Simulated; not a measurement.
# CaAgBi, PBE: a self-consistent calculation at fixed positions

Program: an electronic-structure code (development build), plane waves with its own PAW datasets. The cell is a known structure type with other elements put in, at an estimated volume. It was generated, and needn't be a real material.

## Input

Lengths are in Å, energies in eV and positions fractional. Keys for the starting density, mixing and convergence are left out.

```yaml
crystal:
  lattice:
    - [0.0, 3.478042, 3.478042]
    - [3.478042, 0.0, 3.478042]
    - [3.478042, 3.478042, 0.0]
  atoms:
    - { symbol: Ca, position: [0.0, 0.0, 0.0] }
    - { symbol: Ag, position: [0.25, 0.25, 0.25] }
    - { symbol: Bi, position: [0.5, 0.5, 0.5] }
kpoints:
  mp_grid: { grid: [5, 5, 5], shift: [0.0, 0.0, 0.0] }
magnetization:
  spin_polarized: false
scf:
  occupations: { method: fermi_dirac, width: 0.0127 }
  lower_state_search: "off"
hamiltonian:
  pseudopotentials: { kind: paw }
  xc: pbe
basis:
  ecutwfc: 420
```

## Result

- Free energy: -21805.5874 eV per cell, -7268.5291 eV per atom (its zero depends on the PAW datasets)
- Energy extrapolated to zero smearing: -21805.5872 eV per cell
- Valence electrons: 44
- k-points at the start of the run: 10
- Spin: not polarised

Electrons near each atom are the smooth valence density's integral over a sphere (radii in Å: Ca 1.40, Ag 1.40, Bi 1.40). The spheres may overlap, only waves up to 11 Å⁻¹ are summed, and the values aren't ionic charges.

| Atom | Electrons |
|---|---|
| Ca 1 | 8.43 |
| Ag 2 | 18.11 |
| Bi 3 | 12.92 |

Long-wave Fourier components of the smooth valence density, as the integral over the cell of the density times exp(-iG·r), in electrons:

| h k l | d, Å | Re | Im |
|---|---|---|---|
| 0 0 1 | 4.016 | -3.42 | -15.0 |
| 0 1 0 | 4.016 | -3.42 | -15.0 |
| 1 0 0 | 4.016 | -3.42 | -15.0 |
| 1 1 1 | 4.016 | -3.42 | 15.0 |
| 0 1 1 | 3.478 | 1.50 | 0.00 |
| 1 0 1 | 3.478 | 1.50 | 0.00 |
| 1 1 0 | 3.478 | 1.50 | 0.00 |
| 1 -1 0 | 2.459 | 21.4 | 0.00 |
| 0 1 -1 | 2.459 | 21.4 | 0.00 |
| 1 0 -1 | 2.459 | 21.4 | 0.00 |
| 1 1 2 | 2.459 | 21.4 | 0.00 |
| 1 2 1 | 2.459 | 21.4 | 0.00 |
| 2 1 1 | 2.459 | 21.4 | 0.00 |
| 1 -1 1 | 2.097 | -0.85 | -8.82 |

This state isn't known to be the ground state.
